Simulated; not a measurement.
# Ge2Cu2Lu2, a composed functional: a self-consistent calculation at fixed positions

Program: an electronic-structure code (development build), plane waves with its own PAW datasets. The cell is a known structure type with other elements put in, at an estimated volume. It was generated, and needn't be a real material.

## Input

Lengths are in Å, energies in eV and positions fractional. Keys for the starting density, mixing and convergence are left out.

```yaml
crystal:
  lattice:
    - [2.103314, 3.643042, 0.0]
    - [-2.103314, 3.643042, 0.0]
    - [0.0, 0.0, 7.170621]
  atoms:
    - { symbol: Ge, position: [0.3333, 0.3334, 0.75] }
    - { symbol: Ge, position: [0.6666, 0.6667, 0.25] }
    - { symbol: Cu, position: [0.3333, 0.3334, 0.25] }
    - { symbol: Cu, position: [0.6666, 0.6667, 0.75] }
    - { symbol: Lu, position: [0.0, 0.0, 0.0] }
    - { symbol: Lu, position: [0.0, 0.0, 0.5] }
kpoints:
  mp_grid: { grid: [5, 5, 3], shift: [0.0, 0.0, 0.0] }
magnetization:
  spin_polarized: false
scf:
  occupations: { method: cold, width: 0.0229 }
  lower_state_search: "off"
hamiltonian:
  pseudopotentials: { kind: paw }
  xc:
    exchange: { pbe: { weight: 1.0, kappa: 0.968, mu: 0.1544 } }
    correlation: pbesol
basis:
  ecutwfc: 420
```

## Result

- Free energy: -51067.4167 eV per cell, -8511.2361 eV per atom (its zero depends on the PAW datasets)
- Energy extrapolated to zero smearing: -51067.4163 eV per cell
- Valence electrons: 116
- k-points at the start of the run: 18
- Spin: not polarised

Electrons near each atom are the smooth valence density's integral over a sphere (radii in Å: Ge 1.40, Cu 1.40, Lu 1.40). The spheres may overlap, only waves up to 11 Å⁻¹ are summed, and the values aren't ionic charges.

| Atom | Electrons |
|---|---|
| Ge 1 | 13.27 |
| Ge 2 | 13.27 |
| Cu 3 | 18.83 |
| Cu 4 | 18.83 |
| Lu 5 | 22.91 |
| Lu 6 | 22.91 |

Long-wave Fourier components of the smooth valence density, as the integral over the cell of the density times exp(-iG·r), in electrons:

| h k l | d, Å | Re | Im |
|---|---|---|---|
| 0 1 0 | 3.643 | 11.4 | 0.01 |
| 1 0 0 | 3.643 | 11.4 | -0.01 |
| 1 1 0 | 3.643 | 11.5 | 0.00 |
| 0 0 2 | 3.585 | -14.9 | 0.00 |
| 0 1 1 | 3.248 | -8.53 | 0.00 |
| 0 1 -1 | 3.248 | 8.53 | 0.00 |
| 1 0 1 | 3.248 | -8.53 | 0.00 |
| 1 0 -1 | 3.248 | 8.53 | 0.00 |
| 1 1 1 | 3.248 | 8.53 | 0.00 |
| 1 1 -1 | 3.248 | -8.53 | 0.00 |
| 0 1 2 | 2.555 | 53.1 | -0.01 |
| 0 1 -2 | 2.555 | 53.1 | -0.01 |
| 1 0 2 | 2.555 | 53.1 | 0.01 |
| 1 0 -2 | 2.555 | 53.1 | 0.01 |

This state isn't known to be the ground state.
